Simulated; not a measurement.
# C4O4, PBE: a self-consistent calculation at fixed positions

Program: an electronic-structure code (development build), plane waves with its own PAW datasets. The cell is strained, with displaced atoms. It was generated, and needn't be a real material.

## Input

Lengths are in Å, energies in eV and positions fractional. Keys for the starting density, mixing and convergence are left out.

```yaml
crystal:
  lattice:
    - [5.59745459, 0.01315044, -0.02205264]
    - [0.01315044, 5.61879874, 0.03081253]
    - [-0.02205264, 0.03081253, 5.65645305]
  atoms:
    - { symbol: C, position: [0.96124331, 0.96042994, 0.95792275] }
    - { symbol: C, position: [0.54165382, 0.04324727, 0.4538508] }
    - { symbol: C, position: [0.45843787, 0.54245778, 0.04002007] }
    - { symbol: C, position: [0.04452992, 0.45656087, 0.53978224] }
    - { symbol: O, position: [0.0702351, 0.06773935, 0.06789466] }
    - { symbol: O, position: [0.43344581, 0.92965037, 0.56202448] }
    - { symbol: O, position: [0.56955964, 0.43430338, 0.93663023] }
    - { symbol: O, position: [0.93386557, 0.56935283, 0.43443833] }
kpoints:
  mp_grid: { grid: [3, 3, 3], shift: [0.0, 0.5, 0.5] }
magnetization:
  spin_polarized: false
scf:
  occupations: { method: fermi_dirac, width: 0.0164 }
  lower_state_search: "off"
hamiltonian:
  pseudopotentials: { kind: paw }
  xc: pbe
basis:
  ecutwfc: 420
```

## Result

- Free energy: -3265.0248 eV per cell, -408.1281 eV per atom (its zero depends on the PAW datasets)
- Energy extrapolated to zero smearing: -3265.0248 eV per cell
- Valence electrons: 40
- k-points at the start of the run: 14
- Spin: not polarised

Electrons near each atom are the smooth valence density's integral over a sphere (radii in Å: C 1.06, O 0.95). The spheres may overlap, only waves up to 11 Å⁻¹ are summed, and the values aren't ionic charges.

| Atom | Electrons |
|---|---|
| C 1 | 5.15 |
| C 2 | 5.09 |
| C 3 | 5.21 |
| C 4 | 5.17 |
| O 5 | 6.14 |
| O 6 | 6.11 |
| O 7 | 6.16 |
| O 8 | 6.14 |

Long-wave Fourier components of the smooth valence density, as its integral over the cell times exp(-iG·r), in electrons:

| h k l | d, Å | Re | Im |
|---|---|---|---|
| 0 0 1 | 5.656 | -0.02 | -0.34 |
| 0 1 0 | 5.619 | -0.03 | 0.10 |
| 1 0 0 | 5.597 | -0.01 | -0.15 |
| 0 1 1 | 4.008 | -0.14 | -4.77 |
| 1 0 -1 | 3.994 | 0.04 | 4.21 |
| 1 1 0 | 3.975 | 0.04 | -4.66 |
| 0 1 -1 | 3.964 | 0.00 | -4.41 |
| 1 0 1 | 3.963 | -0.13 | -4.12 |
| 1 -1 0 | 3.956 | 0.05 | -4.42 |
| 1 -1 -1 | 3.262 | 22.4 | 0.60 |
| 1 1 1 | 3.255 | 22.2 | 0.80 |
| 1 1 -1 | 3.249 | 22.2 | -1.29 |
| 1 -1 1 | 3.222 | 21.9 | -1.01 |
| 0 0 2 | 2.828 | 18.3 | 0.15 |

This state isn't known to be the ground state.
